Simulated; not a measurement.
# Li2O3Pr, a composed functional: a self-consistent calculation at fixed positions

Program: an electronic-structure code (development build), plane waves with its own PAW datasets. The cell matches entry 1530982 of the Crystallography Open Database, at 0.986 times its volume per atom.

## Input

Lengths are in Å, energies in eV and positions fractional. Keys for the starting density, mixing and convergence are left out.

```yaml
crystal:
  lattice:
    - [0.0, 4.432383, 0.0]
    - [4.764687, -2.216192, 0.0]
    - [0.0, 0.0, -3.478221]
  atoms:
    - { symbol: Li, position: [0.6595, 0.319, 0.5] }
    - { symbol: Li, position: [0.3405, 0.681, 0.5] }
    - { symbol: O, position: [0.5, 0.0, 0.0] }
    - { symbol: O, position: [0.8569, 0.7138, 0.5] }
    - { symbol: O, position: [0.1431, 0.2862, 0.5] }
    - { symbol: Pr, position: [0.0, 0.0, 0.0], spin: 2.0 }
kpoints:
  mp_grid: { grid: [5, 4, 5], shift: [0, 0, 0] }
magnetization:
  spin_polarized: true
scf:
  occupations: { method: gaussian, width: 0.1686 }
hamiltonian:
  pseudopotentials: { kind: paw }
  xc:
    exchange: pbe
    correlation: pbe
    exx: { coeff: 0.342, omega: 0.228 }
basis:
  ecutwfc: 420
```

## Result

- Free energy: -9057.2219 eV per cell, -1509.5370 eV per atom (its zero depends on the PAW datasets)
- Energy extrapolated to zero smearing: -9057.2219 eV per cell
- Valence electrons: 37
- k-points at the start of the run: 33
- Spin: collinear
- Total spin moment of the cell: about 1.0 μB

Electrons near each atom are the smooth valence density's integral over a sphere (radii in Å: Li 1.40, O 0.95, Pr 1.40). The spheres may overlap, only waves up to 11 Å⁻¹ are summed, and the values aren't ionic charges. The spin moments are the program's own, from other spheres that don't overlap.

| Atom | Electrons | Spin moment, μB |
|---|---|---|
| Li 1 | 3.18 | 0.00 |
| Li 2 | 3.18 | 0.00 |
| O 3 | 5.73 | -0.04 |
| O 4 | 5.76 | -0.04 |
| O 5 | 5.76 | -0.04 |
| Pr 6 | 10.63 | 1.05 |

Long-wave Fourier components of the smooth valence density, as its integral over the cell times exp(-iG·r), in electrons:

| h k l | d, Å | Re | Im |
|---|---|---|---|
| 0 1 0 | 4.765 | 9.89 | 0.00 |
| 1 0 0 | 4.019 | 6.65 | 0.00 |
| 1 -1 0 | 4.019 | 6.65 | 0.00 |
| 0 0 1 | 3.478 | -2.54 | 0.00 |
| 0 1 1 | 2.809 | 12.9 | 0.00 |
| 0 1 -1 | 2.809 | 12.9 | 0.00 |
| 1 0 1 | 2.630 | -3.08 | 0.00 |
| 1 0 -1 | 2.630 | -3.08 | 0.00 |
| 1 -1 1 | 2.630 | -3.08 | 0.00 |
| 1 -1 -1 | 2.630 | -3.08 | 0.00 |
| 1 1 0 | 2.582 | -3.80 | 0.00 |
| 1 -2 0 | 2.582 | -3.80 | 0.00 |
| 0 2 0 | 2.382 | -1.53 | 0.00 |
| 2 -1 0 | 2.216 | 16.7 | 0.00 |

This state isn't known to be the ground state. An open f shell has many self-consistent states, and a run often ends in a higher one.
